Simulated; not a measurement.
# Pr3NaAs4, LDA: a self-consistent calculation at fixed positions

Program: an electronic-structure code (development build), plane waves with its own PAW datasets. The cell is a crystal's, with a point defect. It was generated, and needn't be a real material.

## Input

Lengths are in Å, energies in eV and positions fractional. Keys for the starting density, mixing and convergence are left out.

```yaml
crystal:
  lattice:
    - [-3.063123, 2.951771, 5.906742]
    - [3.00197, -3.1556, 5.97808]
    - [2.970897, 2.992037, -0.066245]
  atoms:
    - { symbol: Pr, position: [0.00051, 0.990982, 0.992438] }
    - { symbol: Pr, position: [0.01207, 0.488286, 0.517903] }
    - { symbol: Na, position: [0.498555, 0.001633, 0.496088] }
    - { symbol: Pr, position: [0.490122, 0.528023, 0.976402] }
    - { symbol: As, position: [0.256531, 0.258738, 0.017535] }
    - { symbol: As, position: [0.252445, 0.743623, 0.50265] }
    - { symbol: As, position: [0.762254, 0.241059, 0.504708] }
    - { symbol: As, position: [0.757727, 0.741514, 0.964727] }
kpoints:
  mp_grid: { grid: [3, 3, 4], shift: [0.5, 0.5, 0.0] }
magnetization:
  spin_polarized: false
scf:
  occupations: { method: fermi_dirac, width: 0.0223 }
  lower_state_search: "off"
hamiltonian:
  pseudopotentials: { kind: paw }
  xc: lda
basis:
  ecutwfc: 420
```

## Result

- Free energy: -40823.6154 eV per cell, -5102.9519 eV per atom (its zero depends on the PAW datasets)
- Energy extrapolated to zero smearing: -40823.5317 eV per cell
- Valence electrons: 108
- k-points at the start of the run: 19
- Spin: not polarised

Electrons near each atom are the smooth valence density's integral over a sphere (radii in Å: Pr 1.40, Na 1.40, As 1.40). The spheres may overlap, only waves up to 11 Å⁻¹ are summed, and the values aren't ionic charges.

| Atom | Electrons |
|---|---|
| Pr 1 | 10.37 |
| Pr 2 | 10.40 |
| Na 3 | 8.30 |
| Pr 4 | 10.40 |
| As 5 | 14.06 |
| As 6 | 14.20 |
| As 7 | 14.07 |
| As 8 | 14.09 |

Long-wave Fourier components of the smooth valence density, as its integral over the cell times exp(-iG·r), in electrons:

| h k l | d, Å | Re | Im |
|---|---|---|---|
| 0 1 0 | 7.025 | -3.63 | 1.63 |
| 1 0 0 | 6.915 | 3.43 | -1.64 |
| 1 1 0 | 5.940 | 1.92 | 0.71 |
| 1 -1 0 | 4.303 | 0.59 | 3.81 |
| 0 0 1 | 4.215 | 0.21 | 4.25 |
| 0 1 -1 | 3.653 | 2.35 | 3.76 |
| 1 2 0 | 3.620 | 2.09 | 3.29 |
| 1 0 -1 | 3.620 | 3.44 | -0.49 |
| 1 0 1 | 3.578 | -4.00 | 0.44 |
| 0 1 1 | 3.577 | -5.25 | 0.26 |
| 2 1 0 | 3.575 | 2.53 | 1.13 |
| 0 2 0 | 3.513 | -17.4 | -2.86 |
| 1 1 -1 | 3.489 | -17.1 | 0.52 |
| 2 0 0 | 3.458 | -17.0 | 3.93 |

This state isn't known to be the ground state.
